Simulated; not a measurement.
# O4Zr2, BLYP: a self-consistent calculation at fixed positions

Program: an electronic-structure code (development build), plane waves with its own PAW datasets. The cell is strained, with displaced atoms. It was generated, and needn't be a real material.

## Input

Lengths are in Å, energies in eV and positions fractional. Keys for the starting density, mixing and convergence are left out.

```yaml
crystal:
  lattice:
    - [3.54017796, 0.01545705, 0.01886597]
    - [0.01545705, 3.50816858, -0.00368896]
    - [0.02721886, -0.00532224, 5.09229737]
  atoms:
    - { symbol: O, position: [0.00978791, 0.51514123, 0.0464559] }
    - { symbol: O, position: [0.0254572, 0.48448074, 0.53782169] }
    - { symbol: O, position: [0.46406319, 0.01329153, 0.45388396] }
    - { symbol: O, position: [0.52116302, 0.00429053, 0.94365282] }
    - { symbol: Zr, position: [0.99585218, 0.00992731, 0.0078351] }
    - { symbol: Zr, position: [0.46675155, 0.52136418, 0.49440181] }
kpoints:
  mp_grid: { grid: [5, 5, 4], shift: [0.5, 0.5, 0.5] }
magnetization:
  spin_polarized: false
scf:
  occupations: { method: fermi_dirac, width: 0.0492 }
  lower_state_search: "off"
hamiltonian:
  pseudopotentials: { kind: paw }
  xc: blyp
basis:
  ecutwfc: 420
```

## Result

- Free energy: -10667.2484 eV per cell, -1777.8747 eV per atom (its zero depends on the PAW datasets)
- Energy extrapolated to zero smearing: -10667.2484 eV per cell
- Valence electrons: 48
- k-points at the start of the run: 50
- Spin: not polarised

Electrons near each atom are the smooth valence density's integral over a sphere (radii in Å: O 0.95, Zr 1.40). The spheres may overlap, only waves up to 11 Å⁻¹ are summed, and the values aren't ionic charges.

| Atom | Electrons |
|---|---|
| O 1 | 6.13 |
| O 2 | 6.22 |
| O 3 | 6.13 |
| O 4 | 6.08 |
| Zr 5 | 12.39 |
| Zr 6 | 12.85 |

Long-wave Fourier components of the smooth valence density, as its integral over the cell times exp(-iG·r), in electrons:

| h k l | d, Å | Re | Im |
|---|---|---|---|
| 0 0 1 | 5.092 | -0.22 | -0.72 |
| 1 0 0 | 3.540 | 0.19 | -2.83 |
| 0 1 0 | 3.508 | 0.05 | -0.05 |
| 1 0 1 | 2.921 | 11.1 | 2.69 |
| 1 0 -1 | 2.892 | 11.8 | 3.91 |
| 0 1 -1 | 2.892 | 11.2 | -0.48 |
| 0 1 1 | 2.886 | 11.6 | 0.36 |
| 0 0 2 | 2.546 | 23.8 | 0.64 |
| 1 1 0 | 2.503 | -6.53 | 1.13 |
| 1 -1 0 | 2.481 | -6.59 | 2.08 |
| 1 1 1 | 2.252 | -0.09 | 0.54 |
| 1 1 -1 | 2.241 | 0.42 | 1.27 |
| 1 -1 1 | 2.238 | -0.58 | -0.97 |
| 1 -1 -1 | 2.222 | 0.70 | -0.22 |

This state isn't known to be the ground state.
